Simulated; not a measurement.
# Nd2Ni4, PBE: a self-consistent calculation at fixed positions

Program: an electronic-structure code (development build), plane waves with its own PAW datasets. The cell matches entry 1522930 of the Crystallography Open Database, at 1.013 times its volume per atom.

## Input

Lengths are in Å, energies in eV and positions fractional. Keys for the starting density, mixing and convergence are left out.

```yaml
crystal:
  lattice:
    - [0.0, 3.648137, 3.648137]
    - [3.648137, 0.0, 3.648137]
    - [3.648137, 3.648137, 0.0]
  atoms:
    - { symbol: Nd, position: [0.0, 0.0, 0.0] }
    - { symbol: Nd, position: [0.25, 0.25, 0.25] }
    - { symbol: Ni, position: [0.625, 0.625, 0.625] }
    - { symbol: Ni, position: [0.125, 0.625, 0.625] }
    - { symbol: Ni, position: [0.625, 0.625, 0.125] }
    - { symbol: Ni, position: [0.625, 0.125, 0.625] }
kpoints:
  mp_grid: { grid: [4, 4, 4], shift: [0.0, 0.0, 0.0] }
magnetization:
  spin_polarized: false
scf:
  occupations: { method: fermi_dirac }
  lower_state_search: "off"
hamiltonian:
  pseudopotentials: { kind: paw }
  xc: pbe
basis:
  ecutwfc: 420
```

## Result

- Free energy: -38020.3759 eV per cell, -6336.7293 eV per atom (its zero depends on the PAW datasets)
- Energy extrapolated to zero smearing: -38019.8433 eV per cell
- Valence electrons: 100
- k-points at the start of the run: 8
- Spin: not polarised

Electrons near each atom are the smooth valence density's integral over a sphere (radii in Å: Nd 1.40, Ni 1.38). The spheres may overlap, only waves up to 11 Å⁻¹ are summed, and the values aren't ionic charges.

| Atom | Electrons |
|---|---|
| Nd 1 | 11.74 |
| Nd 2 | 11.74 |
| Ni 3 | 17.69 |
| Ni 4 | 17.69 |
| Ni 5 | 17.69 |
| Ni 6 | 17.69 |

Long-wave Fourier components of the smooth valence density, as its integral over the cell times exp(-iG·r), in electrons:

| h k l | d, Å | Re | Im |
|---|---|---|---|
| 1 1 1 | 4.213 | -12.7 | -12.7 |
| 0 0 1 | 4.213 | -12.7 | 12.7 |
| 0 1 0 | 4.213 | -12.7 | 12.7 |
| 1 0 0 | 4.213 | -12.7 | 12.7 |
| 0 1 -1 | 2.580 | 10.4 | 0.00 |
| 1 0 -1 | 2.580 | 10.4 | 0.00 |
| 1 1 2 | 2.580 | 10.4 | 0.00 |
| 1 2 1 | 2.580 | 10.4 | 0.00 |
| 1 -1 0 | 2.580 | 10.4 | 0.00 |
| 2 1 1 | 2.580 | 10.4 | 0.00 |
| 2 2 1 | 2.200 | 19.8 | -19.8 |
| 0 1 2 | 2.200 | 19.8 | 19.8 |
| 0 2 1 | 2.200 | 19.8 | 19.8 |
| 1 0 2 | 2.200 | 19.8 | 19.8 |

This state isn't known to be the ground state.
